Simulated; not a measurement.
# Be2Br4, PBE +U: a self-consistent calculation at fixed positions

Program: an electronic-structure code (development build), plane waves with its own PAW datasets. The cell is a known structure type with other elements put in, at an estimated volume. It was generated, and needn't be a real material.

## Input

Lengths are in Å, energies in eV and positions fractional. Keys for the starting density, mixing and convergence are left out.

```yaml
crystal:
  lattice:
    - [6.766374, 0.0, 0.0]
    - [0.0, 6.087795, 0.0]
    - [0.0, 0.0, 3.556409]
  atoms:
    - { symbol: Be, position: [0.0, 0.0, 0.0] }
    - { symbol: Be, position: [0.5, 0.5, 0.5] }
    - { symbol: Br, position: [0.359, 0.27, 0.0] }
    - { symbol: Br, position: [0.641, 0.73, 0.0] }
    - { symbol: Br, position: [0.859, 0.23, 0.5] }
    - { symbol: Br, position: [0.141, 0.77, 0.5] }
kpoints:
  mp_grid: { grid: [3, 3, 5], shift: [0.0, 0.5, 0.0] }
magnetization:
  spin_polarized: false
scf:
  occupations: { method: fermi_dirac }
  lower_state_search: "off"
hamiltonian:
  pseudopotentials: { kind: paw }
  xc: pbe
  hubbard:
    projectors: all-electron-ortho-atomic
    sites: [{ species: Br, l: p, u_eff: 4.72 }]
basis:
  ecutwfc: 420
```

## Result

- Free energy: -11318.5830 eV per cell, -1886.4305 eV per atom (its zero depends on the PAW datasets)
- Energy extrapolated to zero smearing: -11318.5830 eV per cell
- Valence electrons: 32
- k-points at the start of the run: 12
- Spin: not polarised

Electrons near each atom are the smooth valence density's integral over a sphere (radii in Å: Be 1.31, Br 1.40). The spheres may overlap, only waves up to 11 Å⁻¹ are summed, and the values aren't ionic charges.

| Atom | Electrons |
|---|---|
| Be 1 | 1.23 |
| Be 2 | 1.23 |
| Br 3 | 6.13 |
| Br 4 | 6.13 |
| Br 5 | 6.13 |
| Br 6 | 6.13 |

Eigenvalues of the Hubbard occupation matrices (for one spin):

- Br 3 4p: 0.91 0.93 0.99
- Br 4 4p: 0.91 0.93 0.99
- Br 5 4p: 0.91 0.93 0.99
- Br 6 4p: 0.91 0.93 0.99

Long-wave Fourier components of the smooth valence density, as its integral over the cell times exp(-iG·r), in electrons:

| h k l | d, Å | Re | Im |
|---|---|---|---|
| 1 1 0 | 4.526 | 3.12 | 0.00 |
| 1 -1 0 | 4.526 | 3.12 | 0.00 |
| 2 0 0 | 3.383 | -1.72 | 0.00 |
| 1 0 1 | 3.148 | -7.30 | 0.00 |
| 1 0 -1 | 3.148 | -7.30 | 0.00 |
| 0 1 1 | 3.071 | -0.96 | 0.00 |
| 0 1 -1 | 3.071 | -0.96 | 0.00 |
| 0 2 0 | 3.044 | -10.7 | 0.00 |
| 2 1 0 | 2.957 | 10.9 | 0.00 |
| 2 -1 0 | 2.957 | -10.9 | 0.00 |
| 1 1 1 | 2.796 | -7.65 | 0.00 |
| 1 1 -1 | 2.796 | -7.65 | 0.00 |
| 1 -1 1 | 2.796 | 7.65 | 0.00 |
| 1 -1 -1 | 2.796 | 7.65 | 0.00 |

This state isn't known to be the ground state.
